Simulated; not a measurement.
# TaH, a composed functional: a self-consistent calculation at fixed positions

Program: an electronic-structure code (development build), plane waves with its own PAW datasets. The system is an isolated atom, molecule or cluster in a periodic box.

## Input

Lengths are in Å, energies in eV and positions fractional. Keys for the starting density, mixing and convergence are left out.

```yaml
crystal:
  lattice:
    - [9.291467, 0.0, 0.0]
    - [0.0, 11.907767, 0.0]
    - [0.0, 0.0, 11.447847]
  atoms:
    - { symbol: Ta, position: [0.507651, 0.832887, 0.231603] }
    - { symbol: H, position: [0.582606, 0.972254, 0.193496] }
kpoints:
  mp_grid: { grid: [1, 1, 1], shift: [0.0, 0.0, 0.0] }
magnetization:
  spin_polarized: false
scf:
  occupations: { method: fermi_dirac, width: 0.0468 }
  lower_state_search: "off"
hamiltonian:
  pseudopotentials: { kind: paw }
  xc:
    exchange: { pbe: { weight: 1.0, kappa: 0.983, mu: 0.1893 } }
    correlation: pbesol
basis:
  ecutwfc: 420
```

## Result

- Free energy: -9914.3443 eV per cell, -4957.1722 eV per atom (its zero depends on the PAW datasets)
- Energy extrapolated to zero smearing: -9914.2395 eV per cell
- Valence electrons: 14
- k-points at the start of the run: 1
- Spin: not polarised

Electrons near each atom are the smooth valence density's integral over a sphere (radii in Å: Ta 1.40, H 0.66). The spheres may overlap, only waves up to 11 Å⁻¹ are summed, and the values aren't ionic charges.

| Atom | Electrons |
|---|---|
| Ta 1 | 10.76 |
| H 2 | 0.65 |

Long-wave Fourier components of the smooth valence density, as its integral over the cell times exp(-iG·r), in electrons:

| h k l | d, Å | Re | Im |
|---|---|---|---|
| 0 1 0 | 11.908 | 7.17 | 10.8 |
| 0 0 1 | 11.448 | 1.79 | -13.0 |
| 1 0 0 | 9.291 | -12.7 | 1.12 |
| 0 1 1 | 8.253 | 11.1 | -5.47 |
| 0 1 -1 | 8.253 | -9.06 | 7.93 |
| 1 1 0 | 7.325 | -7.06 | -9.09 |
| 1 -1 0 | 7.325 | -5.89 | 10.6 |
| 1 0 1 | 7.214 | -0.56 | 12.1 |
| 1 0 -1 | 7.214 | -2.65 | -11.6 |
| 1 1 1 | 6.170 | -9.51 | 5.71 |
| 1 1 -1 | 6.170 | 7.58 | -7.55 |
| 1 -1 1 | 6.170 | 9.09 | 6.85 |
| 1 -1 -1 | 6.170 | -10.7 | -4.20 |
| 0 2 0 | 5.954 | -4.35 | 9.46 |

This state isn't known to be the ground state.
